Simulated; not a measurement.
# Cl2Ga5Sr3Co2, a composed functional: a self-consistent calculation at fixed positions

Program: an electronic-structure code (development build), plane waves with its own PAW datasets. The cell is a known structure type with other elements put in, at an estimated volume. It was generated, and needn't be a real material.

## Input

Lengths are in Å, energies in eV and positions fractional. Keys for the starting density, mixing and convergence are left out.

```yaml
crystal:
  lattice:
    - [0.0, 4.21696127, 0.0]
    - [4.21696127, 0.0, 0.0]
    - [2.10848013, 2.10848013, -12.93347083]
  atoms:
    - { symbol: Cl, position: [0.29469, 0.29469, 0.41062] }
    - { symbol: Cl, position: [0.70531, 0.70531, 0.58938] }
    - { symbol: Ga, position: [0.5, 0.5, 0.0] }
    - { symbol: Sr, position: [0.0, 0.0, 0.0] }
    - { symbol: Sr, position: [0.15723, 0.15723, 0.68554] }
    - { symbol: Sr, position: [0.84277, 0.84277, 0.31446] }
    - { symbol: Co, position: [0.4219, 0.4219, 0.1562] }
    - { symbol: Co, position: [0.5781, 0.5781, 0.8438] }
    - { symbol: Ga, position: [0.0899, 0.5899, 0.8202] }
    - { symbol: Ga, position: [0.5899, 0.0899, 0.8202] }
    - { symbol: Ga, position: [0.9101, 0.4101, 0.1798] }
    - { symbol: Ga, position: [0.4101, 0.9101, 0.1798] }
kpoints:
  mp_grid: { grid: [4, 4, 2], shift: [0.0, 0.0, 0.5] }
magnetization:
  spin_polarized: false
scf:
  occupations: { method: cold, width: 0.0142 }
  lower_state_search: "off"
hamiltonian:
  pseudopotentials: { kind: paw }
  xc: { exchange: { rpbe: 0.8, pbe: 0.2 }, correlation: pbe }
basis:
  ecutwfc: 420
```

## Result

- Free energy: -42013.5144 eV per cell, -3501.1262 eV per atom (its zero depends on the PAW datasets)
- Energy extrapolated to zero smearing: -42013.5142 eV per cell
- Valence electrons: 143
- k-points at the start of the run: 10
- Spin: not polarised

Electrons near each atom are the smooth valence density's integral over a sphere (radii in Å: Cl 1.28, Ga 1.40, Sr 1.40, Co 1.39). The spheres may overlap, only waves up to 11 Å⁻¹ are summed, and the values aren't ionic charges.

| Atom | Electrons |
|---|---|
| Cl 1 | 6.21 |
| Cl 2 | 6.21 |
| Ga 3 | 12.97 |
| Sr 4 | 8.22 |
| Sr 5 | 8.17 |
| Sr 6 | 8.17 |
| Co 7 | 17.96 |
| Co 8 | 17.96 |
| Ga 9 | 12.69 |
| Ga 10 | 12.69 |
| Ga 11 | 12.69 |
| Ga 12 | 12.69 |

Long-wave Fourier components of the smooth valence density, as its integral over the cell times exp(-iG·r), in electrons:

| h k l | d, Å | Re | Im |
|---|---|---|---|
| 0 0 1 | 12.934 | 43.5 | 0.00 |
| 0 0 2 | 6.467 | -28.1 | 0.00 |
| 0 0 3 | 4.311 | -39.8 | 0.00 |
| 0 1 1 | 4.162 | -25.6 | 0.00 |
| 1 0 1 | 4.162 | -25.6 | 0.00 |
| 0 1 0 | 4.162 | -25.6 | 0.00 |
| 1 0 0 | 4.162 | -25.6 | 0.00 |
| 0 1 2 | 3.788 | -11.6 | 0.00 |
| 0 1 -1 | 3.788 | -11.6 | 0.00 |
| 1 0 2 | 3.788 | -11.6 | 0.00 |
| 1 0 -1 | 3.788 | -11.6 | 0.00 |
| 0 1 3 | 3.269 | 10.4 | 0.00 |
| 0 1 -2 | 3.269 | 10.4 | 0.00 |
| 1 0 3 | 3.269 | 10.4 | 0.00 |

This state isn't known to be the ground state.
